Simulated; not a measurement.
# S6Tl6B2Ge, PBE: a self-consistent calculation at fixed positions

Program: an electronic-structure code (development build), plane waves with its own PAW datasets. The cell is a crystal's, with a point defect. It was generated, and needn't be a real material.

## Input

Lengths are in Å, energies in eV and positions fractional. Keys for the starting density, mixing and convergence are left out.

```yaml
crystal:
  lattice:
    - [5.550934, 0.032315, 0.110584]
    - [0.057573, 9.774422, -0.138726]
    - [-0.830156, -0.100342, 6.6838]
  atoms:
    - { symbol: S, position: [0.680952, 0.250621, 0.433533] }
    - { symbol: S, position: [0.308872, 0.744173, 0.559116] }
    - { symbol: Tl, position: [0.730298, 0.553803, 0.327507] }
    - { symbol: Tl, position: [0.27284, 0.058501, 0.67576] }
    - { symbol: Tl, position: [0.268362, 0.439253, 0.669291] }
    - { symbol: Tl, position: [0.724905, 0.947642, 0.331984] }
    - { symbol: B, position: [0.402712, 0.24793, 0.251816] }
    - { symbol: B, position: [0.607995, 0.748536, 0.74926] }
    - { symbol: S, position: [0.246078, 0.089955, 0.175091] }
    - { symbol: S, position: [0.749367, 0.585362, 0.811162] }
    - { symbol: S, position: [0.761766, 0.914697, 0.838611] }
    - { symbol: S, position: [0.247944, 0.418304, 0.171211] }
    - { symbol: Tl, position: [0.822222, 0.247971, 0.981988] }
    - { symbol: Tl, position: [0.187, 0.749665, 0.029563] }
    - { symbol: Ge, position: [0.433061, 0.538373, 0.994046] }
kpoints:
  mp_grid: { grid: [3, 2, 3], shift: [0.5, 0.5, 0.5] }
magnetization:
  spin_polarized: false
scf:
  occupations: { method: fermi_dirac }
  lower_state_search: "off"
hamiltonian:
  pseudopotentials: { kind: paw }
  xc: pbe
total_charge: 1
basis:
  ecutwfc: 420
```

## Result

- Free energy: -78692.4966 eV per cell, -5246.1664 eV per atom (its zero depends on the PAW datasets)
- Energy extrapolated to zero smearing: -78692.4460 eV per cell
- Valence electrons: 133
- k-points at the start of the run: 9
- Spin: not polarised

Electrons near each atom are the smooth valence density's integral over a sphere (radii in Å: S 1.32, Tl 1.40, B 1.15, Ge 1.40). The spheres may overlap, only waves up to 11 Å⁻¹ are summed, and the values aren't ionic charges.

| Atom | Electrons |
|---|---|
| S 1 | 5.34 |
| S 2 | 5.22 |
| Tl 3 | 11.21 |
| Tl 4 | 11.10 |
| Tl 5 | 11.27 |
| Tl 6 | 11.12 |
| B 7 | 3.09 |
| B 8 | 3.02 |
| S 9 | 5.39 |
| S 10 | 5.52 |
| S 11 | 5.30 |
| S 12 | 5.62 |
| Tl 13 | 11.14 |
| Tl 14 | 11.25 |
| Ge 15 | 13.60 |

Long-wave Fourier components of the smooth valence density, as its integral over the cell times exp(-iG·r), in electrons:

| h k l | d, Å | Re | Im |
|---|---|---|---|
| 0 1 0 | 9.771 | -13.0 | 2.27 |
| 0 0 1 | 6.697 | 13.4 | -0.35 |
| 0 1 -1 | 5.599 | -9.90 | 3.50 |
| 1 0 0 | 5.522 | -15.0 | -5.34 |
| 0 1 1 | 5.452 | -12.0 | 2.51 |
| 0 2 0 | 4.886 | 16.0 | -6.34 |
| 1 1 0 | 4.825 | 12.4 | 2.39 |
| 1 -1 0 | 4.790 | 8.15 | 7.63 |
| 1 0 -1 | 4.494 | -13.5 | -4.93 |
| 1 1 -1 | 4.124 | 19.4 | 2.32 |
| 1 0 1 | 4.060 | 18.1 | -4.93 |
| 1 -1 -1 | 4.043 | 1.06 | 5.61 |
| 0 2 -1 | 4.002 | -10.0 | -5.60 |
| 0 2 1 | 3.894 | -9.69 | -4.54 |

This state isn't known to be the ground state.
